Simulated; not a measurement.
# Ni2F6Tl2, r2SCAN +U: a self-consistent calculation at fixed positions

Program: an electronic-structure code (development build), plane waves with its own PAW datasets. The cell is a known structure type with other elements put in, at an estimated volume. It was generated, and needn't be a real material.

## Input

Lengths are in Å, energies in eV and positions fractional. Keys for the starting density, mixing and convergence are left out.

```yaml
crystal:
  lattice:
    - [0.0, 4.05203156, 4.05203156]
    - [4.05203156, 0.0, 4.05203156]
    - [4.05203156, 4.05203156, 0.0]
  atoms:
    - { symbol: Ni, position: [0.0, 0.0, 0.0], spin: 2.0 }
    - { symbol: Ni, position: [0.5, 0.5, 0.5], spin: -2.0 }
    - { symbol: F, position: [0.75, 0.25, 0.25] }
    - { symbol: F, position: [0.25, 0.75, 0.75] }
    - { symbol: F, position: [0.25, 0.75, 0.25] }
    - { symbol: F, position: [0.75, 0.25, 0.75] }
    - { symbol: F, position: [0.25, 0.25, 0.75] }
    - { symbol: F, position: [0.75, 0.75, 0.25] }
    - { symbol: Tl, position: [0.25, 0.25, 0.25] }
    - { symbol: Tl, position: [0.75, 0.75, 0.75] }
kpoints:
  mp_grid: { grid: [4, 4, 4], shift: [0.0, 0.0, 0.0] }
magnetization:
  spin_polarized: true
scf:
  occupations: { method: fermi_dirac }
hamiltonian:
  pseudopotentials: { kind: paw }
  xc: r2scan
  hubbard:
    projectors: all-electron-ortho-atomic
    sites: [{ species: Ni, l: d, u_eff: 5.87 }]
basis:
  ecutwfc: 500
```

## Result

- Free energy: -39469.1362 eV per cell, -3946.9136 eV per atom (its zero depends on the PAW datasets)
- Energy extrapolated to zero smearing: -39469.1362 eV per cell
- Valence electrons: 104
- k-points at the start of the run: 8
- Spin: collinear
- Total spin moment of the cell: about 0.0 μB

Electrons near each atom are the smooth valence density's integral over a sphere (radii in Å: Ni 1.38, F 0.96, Tl 1.40). The spheres may overlap, only waves up to 11 Å⁻¹ are summed, and the values aren't ionic charges. The spin moments are the program's own, from other spheres that don't overlap.

| Atom | Electrons | Spin moment, μB |
|---|---|---|
| Ni 1 | 17.44 | 1.79 |
| Ni 2 | 17.44 | -1.79 |
| F 3 | 6.76 | 0.00 |
| F 4 | 6.76 | 0.00 |
| F 5 | 6.76 | 0.00 |
| F 6 | 6.76 | 0.00 |
| F 7 | 6.76 | 0.00 |
| F 8 | 6.76 | 0.00 |
| Tl 9 | 11.19 | 0.00 |
| Tl 10 | 11.19 | 0.00 |

Long-wave Fourier components of the smooth valence density, as its integral over the cell times exp(-iG·r), in electrons:

| h k l | d, Å | Re | Im |
|---|---|---|---|
| 0 1 1 | 4.052 | 24.4 | 0.00 |
| 1 0 1 | 4.052 | 24.4 | 0.00 |
| 1 1 0 | 4.052 | 24.4 | 0.00 |
| 0 1 -1 | 2.865 | 28.6 | 0.00 |
| 1 0 -1 | 2.865 | 28.6 | 0.00 |
| 1 1 2 | 2.865 | 28.6 | 0.00 |
| 1 2 1 | 2.865 | 28.6 | 0.00 |
| 1 -1 0 | 2.865 | 28.6 | 0.00 |
| 2 1 1 | 2.865 | 28.6 | 0.00 |
| 0 0 2 | 2.339 | -14.7 | 0.00 |
| 0 2 0 | 2.339 | -14.7 | 0.00 |
| 2 0 0 | 2.339 | -14.7 | 0.00 |
| 2 2 2 | 2.339 | -14.7 | 0.00 |
| 0 2 2 | 2.026 | 53.5 | 0.00 |

This state isn't known to be the ground state.
